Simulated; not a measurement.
# TeNi3O6, PBE: a self-consistent calculation at fixed positions

Program: an electronic-structure code (development build), plane waves with its own PAW datasets. The cell matches entry 1538359 of the Crystallography Open Database, at 1.025 times its volume per atom.

## Input

Lengths are in Å, energies in eV and positions fractional. Keys for the starting density, mixing and convergence are left out.

```yaml
crystal:
  lattice:
    - [5.145543, 0.0, 0.0]
    - [-2.572772, 4.456174, 0.0]
    - [-2.572772, 1.485391, 4.623225]
  atoms:
    - { symbol: Te, position: [0.148, 0.852, 0.444] }
    - { symbol: Ni, position: [0.648, 0.352, 0.944] }
    - { symbol: Ni, position: [0.352, 0.648, 0.056] }
    - { symbol: O, position: [0.444, 0.25, 0.25] }
    - { symbol: O, position: [0.75, 0.944, 0.25] }
    - { symbol: O, position: [0.056, 0.556, 0.25] }
    - { symbol: Ni, position: [0.852, 0.148, 0.556] }
    - { symbol: O, position: [0.556, 0.75, 0.75] }
    - { symbol: O, position: [0.25, 0.056, 0.75] }
    - { symbol: O, position: [0.944, 0.444, 0.75] }
kpoints:
  mp_grid: { grid: [4, 4, 4], shift: [0.0, 0.0, 0.0] }
magnetization:
  spin_polarized: false
scf:
  occupations: { method: fermi_dirac }
  lower_state_search: "off"
hamiltonian:
  pseudopotentials: { kind: paw }
  xc: pbe
total_charge: 1
basis:
  ecutwfc: 420
```

## Result

- Free energy: -27907.2150 eV per cell, -2790.7215 eV per atom (its zero depends on the PAW datasets)
- Energy extrapolated to zero smearing: -27907.0655 eV per cell
- Valence electrons: 105
- k-points at the start of the run: 14
- Spin: not polarised

Electrons near each atom are the smooth valence density's integral over a sphere (radii in Å: Te 1.40, Ni 1.38, O 0.95). The spheres may overlap, only waves up to 11 Å⁻¹ are summed, and the values aren't ionic charges.

| Atom | Electrons |
|---|---|
| Te 1 | 14.45 |
| Ni 2 | 17.63 |
| Ni 3 | 17.75 |
| O 4 | 5.62 |
| O 5 | 5.62 |
| O 6 | 5.62 |
| Ni 7 | 17.73 |
| O 8 | 5.58 |
| O 9 | 5.58 |
| O 10 | 5.58 |

Long-wave Fourier components of the smooth valence density, as its integral over the cell times exp(-iG·r), in electrons:

| h k l | d, Å | Re | Im |
|---|---|---|---|
| 0 0 1 | 4.623 | 3.32 | 1.28 |
| 0 1 0 | 4.243 | -2.24 | -2.98 |
| 1 0 0 | 4.243 | -2.24 | 2.98 |
| 1 -1 -1 | 4.243 | -2.24 | -2.98 |
| 0 1 1 | 3.749 | -18.7 | 3.82 |
| 1 0 -1 | 3.749 | -18.7 | -3.82 |
| 1 -1 0 | 3.749 | -18.7 | 3.82 |
| 0 1 -1 | 2.737 | -36.7 | 2.41 |
| 1 0 1 | 2.737 | -36.7 | -2.41 |
| 1 -1 -2 | 2.737 | -36.7 | 2.41 |
| 1 1 0 | 2.573 | 33.9 | 0.07 |
| 1 -2 -1 | 2.573 | 33.9 | 0.07 |
| 2 -1 -1 | 2.573 | 33.9 | -0.07 |
| 0 1 2 | 2.355 | 0.27 | -4.44 |

This state isn't known to be the ground state.
